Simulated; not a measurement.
# Th2Mg4, BLYP: a self-consistent calculation at fixed positions

Program: an electronic-structure code (development build), plane waves with its own PAW datasets. The cell is a known structure type with other elements put in, at an estimated volume, with no exact symmetry. It was generated, and needn't be a real material.

## Input

Lengths are in Å, energies in eV and positions fractional. Keys for the starting density, mixing and convergence are left out.

```yaml
crystal:
  lattice:
    - [-0.00919566, 4.30070506, 4.27921328]
    - [4.41139832, -0.06777617, 4.3377938]
    - [4.38961049, 4.33749674, -0.04598734]
  atoms:
    - { symbol: Th, position: [0.027031, 0.025011, 0.014909] }
    - { symbol: Th, position: [0.160483, 0.266745, 0.267499] }
    - { symbol: Mg, position: [0.643247, 0.662132, 0.625623] }
    - { symbol: Mg, position: [0.137065, 0.652481, 0.609687] }
    - { symbol: Mg, position: [0.609448, 0.607687, 0.09519] }
    - { symbol: Mg, position: [0.653413, 0.115153, 0.657223] }
kpoints:
  mp_grid: { grid: [4, 4, 4], shift: [0.5, 0.5, 0.5] }
magnetization:
  spin_polarized: false
scf:
  occupations: { method: fermi_dirac, width: 0.0527 }
  lower_state_search: "off"
hamiltonian:
  pseudopotentials: { kind: paw }
  xc: blyp
basis:
  ecutwfc: 420
```

## Result

- Free energy: -34237.1115 eV per cell, -5706.1852 eV per atom (its zero depends on the PAW datasets)
- Energy extrapolated to zero smearing: -34237.0811 eV per cell
- Valence electrons: 64
- k-points at the start of the run: 32
- Spin: not polarised

Electrons near each atom are the smooth valence density's integral over a sphere (radii in Å: Th 1.40, Mg 1.40). The spheres may overlap, only waves up to 11 Å⁻¹ are summed, and the values aren't ionic charges.

| Atom | Electrons |
|---|---|
| Th 1 | 8.54 |
| Th 2 | 8.55 |
| Mg 3 | 8.97 |
| Mg 4 | 8.97 |
| Mg 5 | 9.02 |
| Mg 6 | 9.00 |

Long-wave Fourier components of the smooth valence density, as its integral over the cell times exp(-iG·r), in electrons:

| h k l | d, Å | Re | Im |
|---|---|---|---|
| 0 1 0 | 5.095 | -2.83 | 5.09 |
| 0 0 1 | 5.062 | -3.45 | 5.48 |
| 1 0 0 | 5.004 | 0.50 | 4.91 |
| 1 1 1 | 4.990 | -5.78 | -9.30 |
| 0 1 1 | 4.405 | -3.91 | -0.45 |
| 1 0 1 | 4.352 | -6.13 | -4.51 |
| 1 1 0 | 4.330 | 2.26 | -4.89 |
| 0 1 -1 | 3.107 | 7.80 | -5.14 |
| 1 -1 0 | 3.107 | 7.27 | 4.25 |
| 1 2 1 | 3.092 | 7.24 | 5.84 |
| 1 1 2 | 3.085 | 7.85 | -6.47 |
| 1 0 -1 | 3.084 | 7.05 | 3.38 |
| 2 1 1 | 3.033 | 4.59 | 5.66 |
| 0 2 1 | 2.662 | 18.2 | 5.22 |

This state isn't known to be the ground state.
